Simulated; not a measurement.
# O2ErRb, r2SCAN with spin-orbit coupling: a self-consistent calculation at fixed positions

Program: an electronic-structure code (development build), plane waves with its own PAW datasets. The cell is strained, with displaced atoms. It was generated, and needn't be a real material.

## Input

Lengths are in Å, energies in eV and positions fractional. Keys for the starting density, mixing and convergence are left out.

```yaml
crystal:
  lattice:
    - [3.592432, -0.098788, 0.020979]
    - [-1.78541, 1.015964, 6.562207]
    - [1.881768, -3.043911, 0.025091]
  atoms:
    - { symbol: O, position: [0.205178, 0.663968, 0.233] }
    - { symbol: O, position: [0.773817, 0.329147, 0.764353] }
    - { symbol: Er, position: [0.503264, 0.500739, 0.497939], spin: 3, spin_axis: [0.52582, -0.85056, 0.00701] }
    - { symbol: Rb, position: [0.014346, 0.996375, 0.991384] }
kpoints:
  mp_grid: { grid: [6, 3, 6], shift: [0.0, 0.5, 0.5] }
magnetization:
  noncollinear: true
  spin_orbit: true
scf:
  occupations: { method: gaussian, width: 0.0539 }
hamiltonian:
  pseudopotentials: { kind: paw_fr }
  xc: r2scan
basis:
  ecutwfc: 500
```

## Result

- Free energy: -16495.0552 eV per cell, -4123.7638 eV per atom (its zero depends on the PAW datasets)
- Energy extrapolated to zero smearing: -16495.0552 eV per cell
- Valence electrons: 43
- k-points at the start of the run: 108
- Spin: spinor wavefunctions
- Total spin moment of the cell: about (1.6, -2.5, 0.0) μB

Electrons near each atom are the smooth valence density's integral over a sphere (radii in Å: O 0.95, Er 1.40, Rb 1.40). The spheres may overlap, only waves up to 11 Å⁻¹ are summed, and the values aren't ionic charges. The spin moments are the program's own, under a smooth weight round each atom that overlaps its neighbours', so an atom can show some of a neighbour's spin and they needn't add up to the total.

| Atom | Electrons | Spin moment (x, y, z), μB |
|---|---|---|
| O 1 | 5.70 | 0.03, -0.05, 0.00 |
| O 2 | 5.68 | 0.03, -0.05, 0.00 |
| Er 3 | 19.93 | 1.49, -2.42, 0.02 |
| Rb 4 | 7.50 | 0.00, 0.00, 0.00 |

Long-wave Fourier components of the smooth valence density, as its integral over the cell times exp(-iG·r), in electrons:

| h k l | d, Å | Re | Im |
|---|---|---|---|
| 0 1 0 | 6.577 | -18.1 | 0.12 |
| 0 2 0 | 3.288 | 14.8 | -0.15 |
| 1 -1 1 | 3.109 | -8.41 | -0.11 |
| 1 0 1 | 3.019 | 9.82 | -0.92 |
| 1 0 0 | 2.972 | -8.19 | 0.05 |
| 0 0 1 | 2.961 | -9.24 | 0.04 |
| 1 -1 0 | 2.869 | 9.35 | -1.04 |
| 0 1 -1 | 2.855 | 9.69 | -0.47 |
| 1 -2 1 | 2.640 | 23.0 | -0.06 |
| 1 1 0 | 2.571 | 22.3 | -0.01 |
| 0 1 1 | 2.568 | 22.9 | 0.56 |
| 1 1 1 | 2.483 | -3.67 | 0.67 |
| 1 -2 0 | 2.384 | -3.81 | -0.13 |
| 0 2 -1 | 2.373 | -3.23 | 0.46 |

This state isn't known to be the ground state. An open f shell has many self-consistent states, and a run often ends in a higher one.
